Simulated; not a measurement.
# Cu2TmGe2, r2SCAN +U: a self-consistent calculation at fixed positions

Program: an electronic-structure code (development build), plane waves with its own PAW datasets. The cell is a slab in vacuum. It was generated, and needn't be a real material.

## Input

Lengths are in Å, energies in eV and positions fractional. Keys for the starting density, mixing and convergence are left out.

```yaml
crystal:
  lattice:
    - [4.038606, 0.0, 0.0]
    - [2.031024, 5.613518, 0.0]
    - [0.0, 0.0, 11.049043]
  atoms:
    - { symbol: Cu, position: [0.338109, 0.313131, 0.079636] }
    - { symbol: Cu, position: [0.548482, 0.892646, 0.164249] }
    - { symbol: Tm, position: [0.888998, 0.246268, 0.294471] }
    - { symbol: Ge, position: [0.197828, 0.656017, 0.222452] }
    - { symbol: Ge, position: [0.759612, 0.528092, 0.042303] }
kpoints:
  mp_grid: { grid: [5, 3, 1], shift: [0.5, 0.5, 0.0] }
magnetization:
  spin_polarized: false
scf:
  occupations: { method: methfessel_paxton, width: 0.1621 }
hamiltonian:
  pseudopotentials: { kind: paw }
  xc: r2scan
  hubbard:
    projectors: all-electron-ortho-atomic
    sites:
      - { species: Cu, l: d, u_eff: 3.92 }
      - { species: Tm, l: f, u_eff: 2.22 }
basis:
  ecutwfc: 500
```

## Result

- Free energy: -34786.3665 eV per cell, -6957.2733 eV per atom (its zero depends on the PAW datasets)
- Energy extrapolated to zero smearing: -34786.3591 eV per cell
- Valence electrons: 89
- k-points at the start of the run: 8
- Spin: not polarised

Electrons near each atom are the smooth valence density's integral over a sphere (radii in Å: Cu 1.40, Tm 1.40, Ge 1.40). The spheres may overlap, only waves up to 11 Å⁻¹ are summed, and the values aren't ionic charges.

| Atom | Electrons |
|---|---|
| Cu 1 | 18.63 |
| Cu 2 | 18.58 |
| Tm 3 | 20.79 |
| Ge 4 | 12.88 |
| Ge 5 | 12.85 |

Eigenvalues of the Hubbard occupation matrices (for one spin):

- Cu 1 3d: 0.97 0.97 0.98 0.99 0.99
- Cu 2 3d: 0.96 0.98 0.98 0.99 0.99
- Tm 3 4f: 0.41 0.99 1.00 1.00 1.00 1.00 1.00

Long-wave Fourier components of the smooth valence density, as the integral over the cell of the density times exp(-iG·r), in electrons:

| h k l | d, Å | Re | Im |
|---|---|---|---|
| 0 0 1 | 11.049 | 35.3 | -63.0 |
| 0 1 0 | 5.614 | -11.7 | -12.6 |
| 0 0 2 | 5.524 | -17.0 | -29.9 |
| 0 1 1 | 5.005 | -18.2 | 1.55 |
| 0 1 -1 | 5.005 | -4.77 | -0.39 |
| 0 1 2 | 3.938 | -3.45 | -2.50 |
| 0 1 -2 | 3.938 | -23.0 | -6.28 |
| 1 1 0 | 3.803 | -8.44 | -7.92 |
| 1 0 0 | 3.798 | -5.92 | 3.00 |
| 0 0 3 | 3.683 | 0.50 | -2.91 |
| 1 1 1 | 3.596 | -25.4 | 3.54 |
| 1 1 -1 | 3.596 | -14.3 | 2.96 |
| 1 0 1 | 3.591 | -16.1 | -3.21 |
| 1 0 -1 | 3.591 | -18.3 | -4.34 |

This state isn't known to be the ground state. Spin polarisation was switched off, and a magnetic state may lie much lower.
